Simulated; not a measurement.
# Ge4Rh4Lu4, PBE: a self-consistent calculation at fixed positions

Program: an electronic-structure code (development build), plane waves with its own PAW datasets. The cell is strained, with displaced atoms. It was generated, and needn't be a real material.

## Input

Lengths are in Å, energies in eV and positions fractional. Keys for the starting density, mixing and convergence are left out.

```yaml
crystal:
  lattice:
    - [6.681665, 0.060614, -0.004907]
    - [0.037938, 4.254339, -0.004934]
    - [-0.005459, -0.00877, 7.263464]
  atoms:
    - { symbol: Ge, position: [0.779109, 0.234082, 0.601099] }
    - { symbol: Ge, position: [0.728125, 0.737823, 0.119429] }
    - { symbol: Ge, position: [0.284987, 0.2314, 0.915439] }
    - { symbol: Ge, position: [0.229816, 0.694207, 0.381076] }
    - { symbol: Rh, position: [0.11317, 0.288816, 0.52487] }
    - { symbol: Rh, position: [0.296981, 0.741042, 0.061223] }
    - { symbol: Rh, position: [0.652838, 0.223025, 0.920814] }
    - { symbol: Rh, position: [0.851296, 0.815364, 0.405822] }
    - { symbol: Lu, position: [0.483557, 0.239516, 0.314076] }
    - { symbol: Lu, position: [0.989426, 0.73637, 0.820453] }
    - { symbol: Lu, position: [0.012619, 0.293766, 0.1945] }
    - { symbol: Lu, position: [0.489553, 0.760151, 0.733771] }
kpoints:
  mp_grid: { grid: [3, 4, 3], shift: [0.5, 0.5, 0.0] }
magnetization:
  spin_polarized: false
scf:
  occupations: { method: fermi_dirac }
  lower_state_search: "off"
hamiltonian:
  pseudopotentials: { kind: paw }
  xc: pbe
basis:
  ecutwfc: 420
```

## Result

- Free energy: -101728.4823 eV per cell, -8477.3735 eV per atom (its zero depends on the PAW datasets)
- Energy extrapolated to zero smearing: -101728.3834 eV per cell
- Valence electrons: 224
- k-points at the start of the run: 18
- Spin: not polarised

Electrons near each atom are the smooth valence density's integral over a sphere (radii in Å: Ge 1.40, Rh 1.40, Lu 1.40). The spheres may overlap, only waves up to 11 Å⁻¹ are summed, and the values aren't ionic charges.

| Atom | Electrons |
|---|---|
| Ge 1 | 13.51 |
| Ge 2 | 13.41 |
| Ge 3 | 13.52 |
| Ge 4 | 13.74 |
| Rh 5 | 16.73 |
| Rh 6 | 16.69 |
| Rh 7 | 16.57 |
| Rh 8 | 16.59 |
| Lu 9 | 23.04 |
| Lu 10 | 23.01 |
| Lu 11 | 23.33 |
| Lu 12 | 23.07 |

Long-wave Fourier components of the smooth valence density, as the integral over the cell of the density times exp(-iG·r), in electrons:

| h k l | d, Å | Re | Im |
|---|---|---|---|
| 0 0 1 | 7.263 | 6.93 | -7.23 |
| 1 0 0 | 6.681 | 7.01 | -3.84 |
| 1 0 -1 | 4.921 | -0.75 | 3.96 |
| 1 0 1 | 4.914 | -15.5 | -11.6 |
| 0 1 0 | 4.254 | -3.34 | -0.50 |
| 0 1 -1 | 3.674 | 25.6 | 4.63 |
| 0 1 1 | 3.667 | -26.9 | 16.3 |
| 0 0 2 | 3.632 | -16.5 | 21.0 |
| 1 1 0 | 3.618 | -9.12 | 12.9 |
| 1 -1 0 | 3.559 | -10.8 | 9.22 |
| 2 0 0 | 3.340 | 17.8 | 3.44 |
| 1 1 -1 | 3.242 | -6.94 | -13.0 |
| 1 1 1 | 3.235 | 4.27 | 5.39 |
| 1 -1 1 | 3.198 | -2.57 | -18.7 |

This state isn't known to be the ground state.
